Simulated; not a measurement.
# Li2O4Co2, PBEsol: a self-consistent calculation at fixed positions

Program: an electronic-structure code (development build), plane waves with its own PAW datasets. The cell is a crystal's, with a point defect. It was generated, and needn't be a real material.

## Input

Lengths are in Å, energies in eV and positions fractional. Keys for the starting density, mixing and convergence are left out.

```yaml
crystal:
  lattice:
    - [4.299126, 2.39704, -0.004257]
    - [-1.473798, 2.467632, -0.008336]
    - [1.436435, 0.784956, 4.795103]
  atoms:
    - { symbol: Li, position: [0.012625, 0.003502, 0.997993] }
    - { symbol: Li, position: [0.497682, 0.515123, 0.000443] }
    - { symbol: O, position: [0.002364, 0.485347, 0.484265] }
    - { symbol: Co, position: [0.496432, 0.992605, 0.498574] }
    - { symbol: O, position: [0.269655, 0.497214, 0.711341] }
    - { symbol: O, position: [0.75479, 0.990621, 0.725028] }
    - { symbol: O, position: [0.228002, 0.998075, 0.277655] }
    - { symbol: Co, position: [0.740338, 0.495649, 0.275245] }
kpoints:
  mp_grid: { grid: [4, 6, 4], shift: [0.0, 0.5, 0.0] }
magnetization:
  spin_polarized: false
scf:
  occupations: { method: fermi_dirac }
  lower_state_search: "off"
hamiltonian:
  pseudopotentials: { kind: paw }
  xc: pbesol
total_charge: 2
basis:
  ecutwfc: 420
```

## Result

- Free energy: -12843.8532 eV per cell, -1605.4816 eV per atom (its zero depends on the PAW datasets)
- Energy extrapolated to zero smearing: -12843.7379 eV per cell
- Valence electrons: 62
- k-points at the start of the run: 48
- Spin: not polarised

Electrons near each atom are the smooth valence density's integral over a sphere (radii in Å: Li 1.40, O 0.95, Co 1.39). The spheres may overlap, only waves up to 11 Å⁻¹ are summed, and the values aren't ionic charges.

| Atom | Electrons |
|---|---|
| Li 1 | 3.31 |
| Li 2 | 3.24 |
| O 3 | 5.13 |
| Co 4 | 17.84 |
| O 5 | 5.43 |
| O 6 | 5.28 |
| O 7 | 5.31 |
| Co 8 | 17.22 |

Long-wave Fourier components of the smooth valence density, as its integral over the cell times exp(-iG·r), in electrons:

| h k l | d, Å | Re | Im |
|---|---|---|---|
| 0 0 1 | 4.796 | -20.6 | -10.0 |
| 1 0 0 | 4.658 | -10.2 | 8.90 |
| 1 0 1 | 4.058 | 18.3 | -1.40 |
| 1 0 -1 | 2.906 | 0.32 | -0.48 |
| 0 1 0 | 2.873 | 0.06 | 0.22 |
| 1 0 2 | 2.482 | -10.2 | -7.32 |
| 1 -1 0 | 2.474 | -9.61 | -6.74 |
| 0 1 -1 | 2.471 | -5.55 | -7.68 |
| 0 1 1 | 2.458 | -6.41 | 7.56 |
| 2 0 1 | 2.424 | -10.8 | 6.46 |
| 1 1 0 | 2.417 | -9.29 | -8.62 |
| 0 0 2 | 2.398 | -2.86 | 3.02 |
| 1 -1 1 | 2.376 | -3.95 | 0.92 |
| 2 0 0 | 2.329 | -3.70 | -1.17 |

This state isn't known to be the ground state.
